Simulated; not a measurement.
# FeIr, a composed functional: a self-consistent calculation at fixed positions

Program: an electronic-structure code (development build), plane waves with its own PAW datasets. The cell is a known structure type with other elements put in, then strained and with its atoms displaced. It was generated, and needn't be a real material.

## Input

Lengths are in Å, energies in eV and positions fractional. Keys for the starting density, mixing and convergence are left out.

```yaml
crystal:
  lattice:
    - [2.971391, -0.045166, -0.002583]
    - [-0.045166, 2.902398, 0.02431]
    - [-0.002583, 0.02431, 2.962421]
  atoms:
    - { symbol: Fe, position: [0.52303, 0.527328, 0.49901] }
    - { symbol: Ir, position: [0.989899, 0.946626, 0.021135] }
kpoints:
  mp_grid: { grid: [6, 6, 6], shift: [0.5, 0.5, 0.5] }
magnetization:
  spin_polarized: false
scf:
  occupations: { method: fermi_dirac }
  lower_state_search: "off"
hamiltonian:
  pseudopotentials: { kind: paw }
  xc: { exchange: r2scan, correlation: pbe }
basis:
  ecutwfc: 500
```

## Result

- Free energy: -16430.3868 eV per cell, -8215.1934 eV per atom (its zero depends on the PAW datasets)
- Energy extrapolated to zero smearing: -16430.2966 eV per cell
- Valence electrons: 33
- k-points at the start of the run: 108
- Spin: not polarised

Electrons near each atom are the smooth valence density's integral over a sphere (radii in Å: Fe 1.40, Ir 1.40). The spheres may overlap, only waves up to 11 Å⁻¹ are summed, and the values aren't ionic charges.

| Atom | Electrons |
|---|---|
| Fe 1 | 16.32 |
| Ir 2 | 16.24 |

Long-wave Fourier components of the smooth valence density, as its integral over the cell times exp(-iG·r), in electrons:

| h k l | d, Å | Re | Im |
|---|---|---|---|
| 1 0 0 | 2.970 | -1.46 | 2.29 |
| 0 0 1 | 2.962 | -1.66 | -1.39 |
| 0 1 0 | 2.901 | -2.01 | 5.15 |
| 1 -1 0 | 2.108 | 14.8 | -1.43 |
| 1 0 -1 | 2.099 | 14.7 | -0.12 |
| 1 0 1 | 2.096 | 14.8 | -1.64 |
| 0 1 1 | 2.090 | 14.6 | -0.21 |
| 0 1 -1 | 2.056 | 13.8 | 1.15 |
| 1 1 0 | 2.044 | 13.5 | -0.39 |
| 1 -1 -1 | 1.728 | -2.99 | -0.72 |
| 1 -1 1 | 1.707 | -3.29 | -1.84 |
| 1 1 1 | 1.691 | -2.78 | 3.17 |
| 1 1 -1 | 1.674 | -3.17 | 4.14 |
| 2 0 0 | 1.485 | 8.40 | -1.32 |

This state isn't known to be the ground state.
